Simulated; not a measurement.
# K2PtCl6, r2SCAN: a self-consistent calculation at fixed positions

Program: an electronic-structure code (development build), plane waves with its own PAW datasets. The cell is disordered. It was generated, and needn't be a real material.

## Input

Lengths are in Å, energies in eV and positions fractional. Keys for the starting density, mixing and convergence are left out.

```yaml
crystal:
  lattice:
    - [6.434083, -0.879707, -0.451257]
    - [-0.883838, 6.700743, -0.760066]
    - [-0.363631, -0.280693, 5.565208]
  atoms:
    - { symbol: K, position: [0.566406, 0.944264, 0.685356] }
    - { symbol: K, position: [0.146961, 0.849894, 0.105013] }
    - { symbol: Pt, position: [0.064202, 0.273348, 0.901585] }
    - { symbol: Cl, position: [0.792711, 0.443972, 0.143608] }
    - { symbol: Cl, position: [0.175194, 0.553401, 0.61181] }
    - { symbol: Cl, position: [0.776045, 0.048981, 0.234861] }
    - { symbol: Cl, position: [0.476911, 0.547672, 0.945919] }
    - { symbol: Cl, position: [0.322604, 0.258536, 0.545036] }
    - { symbol: Cl, position: [0.836321, 0.639488, 0.572553] }
kpoints:
  mp_grid: { grid: [3, 3, 4], shift: [0.5, 0.0, 0.0] }
magnetization:
  spin_polarized: false
scf:
  occupations: { method: methfessel_paxton, width: 0.0372 }
  lower_state_search: "off"
hamiltonian:
  pseudopotentials: { kind: paw }
  xc: r2scan
basis:
  ecutwfc: 500
```

## Result

- Free energy: -22125.0926 eV per cell, -2458.3436 eV per atom (its zero depends on the PAW datasets)
- Energy extrapolated to zero smearing: -22125.0926 eV per cell
- Valence electrons: 78
- k-points at the start of the run: 19
- Spin: not polarised

Electrons near each atom are the smooth valence density's integral over a sphere (radii in Å: K 1.40, Pt 1.40, Cl 1.28). The spheres may overlap, only waves up to 11 Å⁻¹ are summed, and the values aren't ionic charges.

| Atom | Electrons |
|---|---|
| K 1 | 7.84 |
| K 2 | 7.81 |
| Pt 3 | 16.54 |
| Cl 4 | 6.09 |
| Cl 5 | 6.14 |
| Cl 6 | 6.15 |
| Cl 7 | 6.13 |
| Cl 8 | 6.18 |
| Cl 9 | 6.14 |

Long-wave Fourier components of the smooth valence density, as the integral over the cell of the density times exp(-iG·r), in electrons:

| h k l | d, Å | Re | Im |
|---|---|---|---|
| 0 1 0 | 6.456 | -6.17 | -8.66 |
| 1 0 0 | 6.202 | 12.0 | -3.67 |
| 0 0 1 | 5.436 | 9.76 | 10.4 |
| 1 -1 0 | 5.265 | 0.80 | 12.5 |
| 0 1 -1 | 4.619 | -5.86 | -2.31 |
| 1 0 -1 | 4.491 | 1.33 | -0.96 |
| 1 1 0 | 3.955 | -9.12 | -5.61 |
| 0 1 1 | 3.812 | 2.85 | -11.7 |
| 1 -1 1 | 3.801 | -10.9 | 10.0 |
| 1 0 1 | 3.777 | 17.3 | -4.68 |
| 1 -1 -1 | 3.763 | 15.2 | 4.56 |
| 1 1 -1 | 3.615 | 10.0 | 0.48 |
| 1 -2 0 | 3.259 | -18.9 | 10.9 |
| 0 2 0 | 3.228 | -1.15 | 4.20 |

This state isn't known to be the ground state.
